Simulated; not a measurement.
# Os4I4Dy4, r2SCAN: a self-consistent calculation at fixed positions

Program: an electronic-structure code (development build), plane waves with its own PAW datasets. The cell is a known structure type with other elements put in, then strained and with its atoms displaced. It was generated, and needn't be a real material.

## Input

Lengths are in Å, energies in eV and positions fractional. Keys for the starting density, mixing and convergence are left out.

```yaml
crystal:
  lattice:
    - [7.791271, 0.100166, -0.038574]
    - [0.063633, 5.132815, -0.040501]
    - [-0.040288, -0.066587, 8.038282]
  atoms:
    - { symbol: Os, position: [0.133665, 0.252732, 0.543023] }
    - { symbol: Os, position: [0.349801, 0.735568, 0.045595] }
    - { symbol: Os, position: [0.635639, 0.263967, 0.949198] }
    - { symbol: Os, position: [0.822497, 0.796031, 0.457389] }
    - { symbol: I, position: [0.852818, 0.250696, 0.56193] }
    - { symbol: I, position: [0.686894, 0.763309, 0.078851] }
    - { symbol: I, position: [0.358622, 0.270587, 0.904973] }
    - { symbol: I, position: [0.166169, 0.76331, 0.415184] }
    - { symbol: Dy, position: [0.062885, 0.223312, 0.18737] }
    - { symbol: Dy, position: [0.50912, 0.745641, 0.739584] }
    - { symbol: Dy, position: [0.489191, 0.307571, 0.30337] }
    - { symbol: Dy, position: [0.987113, 0.756425, 0.796605] }
kpoints:
  mp_grid: { grid: [3, 4, 3], shift: [0.5, 0.0, 0.0] }
magnetization:
  spin_polarized: false
scf:
  occupations: { method: gaussian, width: 0.1488 }
  lower_state_search: standard
hamiltonian:
  pseudopotentials: { kind: paw }
  xc: r2scan
basis:
  ecutwfc: 500
```

## Result

- Free energy: -118145.7121 eV per cell, -9845.4760 eV per atom (its zero depends on the PAW datasets)
- Energy extrapolated to zero smearing: -118145.3913 eV per cell
- Valence electrons: 212
- k-points at the start of the run: 19
- Spin: not polarised

Electrons near each atom are the smooth valence density's integral over a sphere (radii in Å: Os 1.40, I 1.40, Dy 1.40). The spheres may overlap, only waves up to 11 Å⁻¹ are summed, and the values aren't ionic charges.

| Atom | Electrons |
|---|---|
| Os 1 | 15.23 |
| Os 2 | 14.84 |
| Os 3 | 15.22 |
| Os 4 | 14.84 |
| I 5 | 15.59 |
| I 6 | 15.17 |
| I 7 | 15.59 |
| I 8 | 15.15 |
| Dy 9 | 17.82 |
| Dy 10 | 17.91 |
| Dy 11 | 17.77 |
| Dy 12 | 17.78 |

Long-wave Fourier components of the smooth valence density, as its integral over the cell times exp(-iG·r), in electrons:

| h k l | d, Å | Re | Im |
|---|---|---|---|
| 0 0 1 | 8.037 | 3.59 | 1.48 |
| 1 0 0 | 7.789 | -2.07 | -3.09 |
| 1 0 -1 | 5.621 | -31.5 | -0.49 |
| 1 0 1 | 5.567 | -47.4 | -3.98 |
| 0 1 0 | 5.131 | -1.17 | 0.84 |
| 0 1 -1 | 4.357 | 16.4 | 4.63 |
| 1 1 0 | 4.335 | 2.84 | 4.09 |
| 0 1 1 | 4.294 | -23.5 | 4.48 |
| 1 -1 0 | 4.236 | 22.6 | 4.11 |
| 0 0 2 | 4.019 | 15.4 | 8.90 |
| 2 0 0 | 3.895 | 20.5 | -6.56 |
| 1 1 -1 | 3.846 | -3.04 | 5.08 |
| 1 1 1 | 3.786 | -3.74 | -1.07 |
| 1 -1 1 | 3.760 | 2.41 | -12.2 |

This state isn't known to be the ground state.
